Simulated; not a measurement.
# Zn4As2Be10, r2SCAN: a self-consistent calculation at fixed positions

Program: an electronic-structure code (development build), plane waves with its own PAW datasets. The cell is a known structure type with other elements put in, then strained and with its atoms displaced. It was generated, and needn't be a real material.

## Input

Lengths are in Å, energies in eV and positions fractional. Keys for the starting density, mixing and convergence are left out.

```yaml
crystal:
  lattice:
    - [5.767371, -0.12289, -0.087476]
    - [1.378275, 6.753137, 0.054066]
    - [-0.276272, -1.404434, 5.890341]
  atoms:
    - { symbol: Zn, position: [0.738459, 0.501591, 0.384359] }
    - { symbol: Zn, position: [0.249768, 0.504547, 0.614679] }
    - { symbol: Zn, position: [0.264258, 0.180792, 0.022178] }
    - { symbol: Zn, position: [0.738472, 0.813416, 0.980436] }
    - { symbol: As, position: [0.747587, 0.277458, 0.82722] }
    - { symbol: As, position: [0.248148, 0.729193, 0.166121] }
    - { symbol: Be, position: [0.026344, 0.144059, 0.760288] }
    - { symbol: Be, position: [0.972861, 0.859785, 0.233961] }
    - { symbol: Be, position: [0.612403, 0.131103, 0.943953] }
    - { symbol: Be, position: [0.390223, 0.874667, 0.054099] }
    - { symbol: Be, position: [0.620591, 0.330749, 0.58608] }
    - { symbol: Be, position: [0.379978, 0.669521, 0.419339] }
    - { symbol: Be, position: [0.264448, 0.486579, 0.952701] }
    - { symbol: Be, position: [0.751436, 0.499374, 0.042498] }
    - { symbol: Be, position: [0.111447, 0.292711, 0.356569] }
    - { symbol: Be, position: [0.891708, 0.696965, 0.661182] }
kpoints:
  mp_grid: { grid: [3, 3, 3], shift: [0.5, 0.5, 0.5] }
magnetization:
  spin_polarized: false
scf:
  occupations: { method: fermi_dirac }
  lower_state_search: "off"
hamiltonian:
  pseudopotentials: { kind: paw }
  xc: r2scan
basis:
  ecutwfc: 500
```

## Result

- Free energy: -23936.7247 eV per cell, -1496.0453 eV per atom (its zero depends on the PAW datasets)
- Energy extrapolated to zero smearing: -23936.6185 eV per cell
- Valence electrons: 98
- k-points at the start of the run: 14
- Spin: not polarised

Electrons near each atom are the smooth valence density's integral over a sphere (radii in Å: Zn 1.40, As 1.40, Be 1.31). The spheres may overlap, only waves up to 11 Å⁻¹ are summed, and the values aren't ionic charges.

| Atom | Electrons |
|---|---|
| Zn 1 | 11.70 |
| Zn 2 | 11.75 |
| Zn 3 | 11.77 |
| Zn 4 | 11.79 |
| As 5 | 15.55 |
| As 6 | 15.44 |
| Be 7 | 2.73 |
| Be 8 | 2.89 |
| Be 9 | 3.24 |
| Be 10 | 3.28 |
| Be 11 | 3.05 |
| Be 12 | 2.68 |
| Be 13 | 2.46 |
| Be 14 | 2.73 |
| Be 15 | 1.73 |
| Be 16 | 1.80 |

Long-wave Fourier components of the smooth valence density, as its integral over the cell times exp(-iG·r), in electrons:

| h k l | d, Å | Re | Im |
|---|---|---|---|
| 0 1 0 | 6.611 | -18.7 | 0.45 |
| 0 0 1 | 5.901 | 19.8 | 0.24 |
| 1 0 0 | 5.676 | -1.97 | 0.00 |
| 0 1 -1 | 4.988 | 1.60 | 1.12 |
| 1 1 0 | 4.724 | 7.75 | -0.42 |
| 1 0 -1 | 4.122 | 9.91 | -0.48 |
| 1 0 1 | 4.060 | -13.8 | 0.02 |
| 1 1 -1 | 4.042 | 3.12 | -0.23 |
| 0 1 1 | 3.984 | 40.8 | -0.31 |
| 1 -1 0 | 3.983 | -6.11 | -1.30 |
| 1 -1 1 | 3.508 | -6.11 | -1.83 |
| 1 1 1 | 3.413 | -17.8 | -0.07 |
| 0 2 0 | 3.306 | -15.6 | -0.18 |
| 0 2 -1 | 3.204 | -27.0 | 0.60 |

This state isn't known to be the ground state.
